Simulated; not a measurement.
# O2N4H8C2Rb2Al2F8, r2SCAN: a self-consistent calculation at fixed positions

Program: an electronic-structure code (development build), plane waves with its own PAW datasets. The cell is a stack of two films. It was generated, and needn't be a real material.

## Input

Lengths are in Å, energies in eV and positions fractional. Keys for the starting density, mixing and convergence are left out.

```yaml
crystal:
  lattice:
    - [5.191672, 0.020707, 0.010386]
    - [0.020707, 5.213247, -0.004171]
    - [0.022412, -0.009001, 11.219072]
  atoms:
    - { symbol: O, position: [0.364511, 0.763149, 0.312429] }
    - { symbol: O, position: [0.861201, 0.274755, 0.217952] }
    - { symbol: "N", position: [0.517091, 0.922928, 0.126554] }
    - { symbol: "N", position: [0.018505, 0.131304, 0.399133] }
    - { symbol: "N", position: [0.232291, 0.634848, 0.127858] }
    - { symbol: "N", position: [0.708174, 0.425137, 0.411104] }
    - { symbol: H, position: [0.619312, 0.027774, 0.174315] }
    - { symbol: H, position: [0.118, 0.013366, 0.362664] }
    - { symbol: H, position: [0.10147, 0.509257, 0.168543] }
    - { symbol: H, position: [0.60201, 0.540433, 0.359829] }
    - { symbol: H, position: [0.506337, 0.928479, 0.032273] }
    - { symbol: H, position: [0.999013, 0.131306, 0.064543] }
    - { symbol: H, position: [0.228833, 0.632778, 0.02668] }
    - { symbol: H, position: [0.730975, 0.415305, 0.056645] }
    - { symbol: C, position: [0.356792, 0.759292, 0.193744] }
    - { symbol: C, position: [0.878508, 0.292619, 0.338588] }
    - { symbol: Rb, position: [0.393976, 0.332915, 0.805189] }
    - { symbol: Rb, position: [0.902933, 0.833223, 0.807891] }
    - { symbol: Al, position: [0.416642, 0.831165, 0.555641] }
    - { symbol: Al, position: [0.907271, 0.335321, 0.559478] }
    - { symbol: F, position: [0.689955, 0.057128, 0.556413] }
    - { symbol: F, position: [0.186956, 0.114918, 0.553605] }
    - { symbol: F, position: [0.121402, 0.609142, 0.556707] }
    - { symbol: F, position: [0.63513, 0.539255, 0.554568] }
    - { symbol: F, position: [0.407512, 0.823328, 0.694856] }
    - { symbol: F, position: [0.899921, 0.329193, 0.918435] }
    - { symbol: F, position: [0.389092, 0.850454, 0.912639] }
    - { symbol: F, position: [0.906415, 0.323744, 0.6954] }
kpoints:
  mp_grid: { grid: [4, 4, 2], shift: [0.5, 0.5, 0.5] }
magnetization:
  spin_polarized: false
scf:
  occupations: { method: fermi_dirac }
  lower_state_search: "off"
hamiltonian:
  pseudopotentials: { kind: paw }
  xc: r2scan
basis:
  ecutwfc: 500
```

## Result

- Free energy: -17424.5393 eV per cell, -622.3050 eV per atom (its zero depends on the PAW datasets)
- Energy extrapolated to zero smearing: -17424.4313 eV per cell
- Valence electrons: 128
- k-points at the start of the run: 16
- Spin: not polarised

Electrons near each atom are the smooth valence density's integral over a sphere (radii in Å: O 0.95, N 1.02, H 0.66, C 1.06, Rb 1.40, Al 1.40, F 0.96). The spheres may overlap, only waves up to 11 Å⁻¹ are summed, and the values aren't ionic charges.

| Atom | Electrons |
|---|---|
| O 1 | 5.88 |
| O 2 | 5.75 |
| N 3 | 5.60 |
| N 4 | 5.63 |
| N 5 | 5.82 |
| N 6 | 5.47 |
| H 7 | 1.13 |
| H 8 | 1.22 |
| H 9 | 0.89 |
| H 10 | 1.00 |
| H 11 | 0.89 |
| H 12 | 0.38 |
| H 13 | 0.74 |
| H 14 | 0.36 |
| C 15 | 5.68 |
| C 16 | 5.30 |
| Rb 17 | 7.48 |
| Rb 18 | 7.47 |
| Al 19 | 4.34 |
| Al 20 | 5.75 |
| F 21 | 6.84 |
| F 22 | 6.84 |
| F 23 | 6.82 |
| F 24 | 6.89 |
| F 25 | 6.89 |
| F 26 | 6.61 |
| F 27 | 6.73 |
| F 28 | 6.91 |

Long-wave Fourier components of the smooth valence density, as its integral over the cell times exp(-iG·r), in electrons:

| h k l | d, Å | Re | Im |
|---|---|---|---|
| 0 0 1 | 11.219 | -17.4 | 12.2 |
| 0 0 2 | 5.609 | -0.05 | -6.34 |
| 0 1 0 | 5.213 | -0.44 | -1.17 |
| 1 0 0 | 5.191 | 0.55 | -0.39 |
| 0 1 -1 | 4.731 | 1.73 | 7.05 |
| 0 1 1 | 4.725 | 3.90 | 8.58 |
| 1 0 1 | 4.719 | -5.49 | -5.30 |
| 1 0 -1 | 4.704 | -4.58 | -6.83 |
| 0 1 -2 | 3.822 | -7.03 | -2.17 |
| 1 0 2 | 3.818 | -2.75 | 7.32 |
| 0 1 2 | 3.816 | 6.79 | -3.37 |
| 1 0 -2 | 3.803 | 5.43 | -3.13 |
| 0 0 3 | 3.740 | -12.5 | 14.5 |
| 1 1 0 | 3.693 | 15.7 | -30.8 |

This state isn't known to be the ground state.
